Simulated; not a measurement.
# CuNiSb2, PBE: a self-consistent calculation at fixed positions

Program: an electronic-structure code (development build), plane waves with its own PAW datasets. The cell is strained, with displaced atoms. It was generated, and needn't be a real material.

## Input

Lengths are in Å, energies in eV and positions fractional. Keys for the starting density, mixing and convergence are left out.

```yaml
crystal:
  lattice:
    - [3.74615, 0.019194, 0.031583]
    - [-1.856453, 3.420004, -0.001927]
    - [0.040059, 0.020306, 5.050739]
  atoms:
    - { symbol: Cu, position: [0.003376, 0.010626, 0.994031] }
    - { symbol: Ni, position: [0.988916, 0.011168, 0.506038] }
    - { symbol: Sb, position: [0.330815, 0.662706, 0.271207] }
    - { symbol: Sb, position: [0.656174, 0.317042, 0.726426] }
kpoints:
  mp_grid: { grid: [5, 5, 4], shift: [0.0, 0.0, 0.0] }
magnetization:
  spin_polarized: false
scf:
  occupations: { method: fermi_dirac }
  lower_state_search: "off"
hamiltonian:
  pseudopotentials: { kind: paw }
  xc: pbe
basis:
  ecutwfc: 420
```

## Result

- Free energy: -25433.7151 eV per cell, -6358.4288 eV per atom (its zero depends on the PAW datasets)
- Energy extrapolated to zero smearing: -25433.6975 eV per cell
- Valence electrons: 67
- k-points at the start of the run: 51
- Spin: not polarised

Electrons near each atom are the smooth valence density's integral over a sphere (radii in Å: Cu 1.40, Ni 1.38, Sb 1.40). The spheres may overlap, only waves up to 11 Å⁻¹ are summed, and the values aren't ionic charges.

| Atom | Electrons |
|---|---|
| Cu 1 | 18.95 |
| Ni 2 | 18.29 |
| Sb 3 | 13.38 |
| Sb 4 | 13.42 |

Long-wave Fourier components of the smooth valence density, as the integral over the cell of the density times exp(-iG·r), in electrons:

| h k l | d, Å | Re | Im |
|---|---|---|---|
| 0 0 1 | 5.050 | -2.45 | 1.24 |
| 0 1 0 | 3.429 | 20.7 | -2.64 |
| 1 0 0 | 3.301 | 19.4 | 0.26 |
| 1 -1 0 | 3.274 | 19.5 | 2.90 |
| 0 1 1 | 2.848 | 16.9 | 2.16 |
| 0 1 -1 | 2.827 | -12.8 | -1.81 |
| 1 0 1 | 2.787 | -11.9 | -0.81 |
| 1 -1 1 | 2.760 | 16.1 | -0.41 |
| 1 0 -1 | 2.740 | 16.0 | -1.73 |
| 1 -1 -1 | 2.734 | -11.6 | -1.83 |
| 0 0 2 | 2.525 | 11.1 | -0.16 |
| 0 1 2 | 2.041 | 24.5 | -1.28 |
| 0 1 -2 | 2.026 | 30.1 | -1.17 |
| 1 0 2 | 2.023 | 30.7 | 1.03 |

This state isn't known to be the ground state. Spin polarisation was switched off, and a magnetic state may lie much lower.
